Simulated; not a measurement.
# Pt2Ba2, PBE: a self-consistent calculation at fixed positions

Program: an electronic-structure code (development build), plane waves with its own PAW datasets. The cell is disordered. It was generated, and needn't be a real material.

## Input

Lengths are in Å, energies in eV and positions fractional. Keys for the starting density, mixing and convergence are left out.

```yaml
crystal:
  lattice:
    - [5.477536, -0.478247, 0.928218]
    - [0.718177, 4.449507, -0.373266]
    - [-0.143886, 0.085036, 5.032569]
  atoms:
    - { symbol: Pt, position: [0.629444, 0.07804, 0.437555] }
    - { symbol: Pt, position: [0.364492, 0.606339, 0.548456] }
    - { symbol: Ba, position: [0.26556, 0.147071, 0.020687] }
    - { symbol: Ba, position: [0.804112, 0.663684, 0.870652] }
kpoints:
  mp_grid: { grid: [3, 4, 4], shift: [0.0, 0.0, 0.0] }
magnetization:
  spin_polarized: false
scf:
  occupations: { method: fermi_dirac }
  lower_state_search: "off"
hamiltonian:
  pseudopotentials: { kind: paw }
  xc: pbe
basis:
  ecutwfc: 420
```

## Result

- Free energy: -36946.8303 eV per cell, -9236.7076 eV per atom (its zero depends on the PAW datasets)
- Energy extrapolated to zero smearing: -36946.7991 eV per cell
- Valence electrons: 56
- k-points at the start of the run: 26
- Spin: not polarised

Electrons near each atom are the smooth valence density's integral over a sphere (radii in Å: Pt 1.40, Ba 1.40). The spheres may overlap, only waves up to 11 Å⁻¹ are summed, and the values aren't ionic charges.

| Atom | Electrons |
|---|---|
| Pt 1 | 16.90 |
| Pt 2 | 16.92 |
| Ba 3 | 7.42 |
| Ba 4 | 7.42 |

Long-wave Fourier components of the smooth valence density, as the integral over the cell of the density times exp(-iG·r), in electrons:

| h k l | d, Å | Re | Im |
|---|---|---|---|
| 1 0 0 | 5.511 | -19.2 | -0.78 |
| 0 0 1 | 4.972 | -17.5 | 2.61 |
| 0 1 0 | 4.501 | 1.92 | 2.51 |
| 1 0 1 | 3.983 | 20.3 | 1.03 |
| 1 1 0 | 3.609 | 0.71 | 11.2 |
| 0 1 -1 | 3.477 | 7.94 | 6.34 |
| 1 0 -1 | 3.456 | 13.1 | -2.74 |
| 1 -1 0 | 3.375 | -5.10 | 9.81 |
| 0 1 1 | 3.213 | -6.96 | -11.0 |
| 1 -1 1 | 3.004 | 12.6 | -12.3 |
| 1 1 1 | 2.962 | -8.91 | -11.3 |
| 1 1 -1 | 2.881 | -15.5 | -15.5 |
| 2 0 0 | 2.755 | -7.05 | 2.28 |
| 1 -1 -1 | 2.620 | 11.3 | -19.2 |

This state isn't known to be the ground state.
